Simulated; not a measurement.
# Cs2O4H6, LDA: a self-consistent calculation at fixed positions

Program: an electronic-structure code (development build), plane waves with its own PAW datasets. The cell is disordered. It was generated, and needn't be a real material.

## Input

Lengths are in Å, energies in eV and positions fractional. Keys for the starting density, mixing and convergence are left out.

```yaml
crystal:
  lattice:
    - [5.334104, -0.485106, 0.23917]
    - [-0.012282, 5.336694, -0.690204]
    - [0.143107, -0.576595, 5.6541]
  atoms:
    - { symbol: Cs, position: [0.420251, 0.242686, 0.834009] }
    - { symbol: Cs, position: [0.046516, 0.627528, 0.439211] }
    - { symbol: O, position: [0.063202, 0.013716, 0.15192] }
    - { symbol: O, position: [0.201855, 0.751675, 0.930504] }
    - { symbol: O, position: [0.926638, 0.148153, 0.645279] }
    - { symbol: O, position: [0.550048, 0.532773, 0.29865] }
    - { symbol: H, position: [0.682296, 0.666709, 0.109881] }
    - { symbol: H, position: [0.761253, 0.927719, 0.23864] }
    - { symbol: H, position: [0.901386, 0.271241, 0.022685] }
    - { symbol: H, position: [0.970162, 0.980591, 0.845163] }
    - { symbol: H, position: [0.622002, 0.324294, 0.413888] }
    - { symbol: H, position: [0.91499, 0.54817, 0.879049] }
kpoints:
  mp_grid: { grid: [4, 4, 3], shift: [0.5, 0.5, 0.5] }
magnetization:
  spin_polarized: false
scf:
  occupations: { method: fermi_dirac }
  lower_state_search: "off"
hamiltonian:
  pseudopotentials: { kind: paw }
  xc: lda
basis:
  ecutwfc: 420
```

## Result

- Free energy: -13310.3366 eV per cell, -1109.1947 eV per atom (its zero depends on the PAW datasets)
- Energy extrapolated to zero smearing: -13310.2657 eV per cell
- Valence electrons: 48
- k-points at the start of the run: 24
- Spin: not polarised

Electrons near each atom are the smooth valence density's integral over a sphere (radii in Å: Cs 1.40, O 0.95, H 0.66). The spheres may overlap, only waves up to 11 Å⁻¹ are summed, and the values aren't ionic charges.

| Atom | Electrons |
|---|---|
| Cs 1 | 6.73 |
| Cs 2 | 6.74 |
| O 3 | 5.27 |
| O 4 | 5.29 |
| O 5 | 5.34 |
| O 6 | 5.41 |
| H 7 | 0.48 |
| H 8 | 0.43 |
| H 9 | 0.40 |
| H 10 | 0.40 |
| H 11 | 0.44 |
| H 12 | 0.42 |

Long-wave Fourier components of the smooth valence density, as its integral over the cell times exp(-iG·r), in electrons:

| h k l | d, Å | Re | Im |
|---|---|---|---|
| 0 0 1 | 5.526 | 2.19 | -0.60 |
| 1 0 0 | 5.327 | 8.14 | -4.84 |
| 0 1 0 | 5.221 | -0.73 | -0.12 |
| 0 1 -1 | 4.303 | -1.89 | -3.47 |
| 1 0 1 | 3.951 | 0.56 | -5.16 |
| 1 -1 0 | 3.892 | 4.51 | -4.94 |
| 1 0 -1 | 3.728 | -4.16 | -7.60 |
| 1 1 0 | 3.584 | 13.6 | 1.37 |
| 1 -1 1 | 3.549 | -1.08 | -11.5 |
| 0 1 1 | 3.433 | 10.9 | 6.03 |
| 1 1 -1 | 3.176 | 6.38 | 2.39 |
| 1 -1 -1 | 2.910 | 2.14 | 3.07 |
| 1 1 1 | 2.862 | -1.22 | -2.46 |
| 0 0 2 | 2.763 | -2.50 | 2.10 |

This state isn't known to be the ground state.
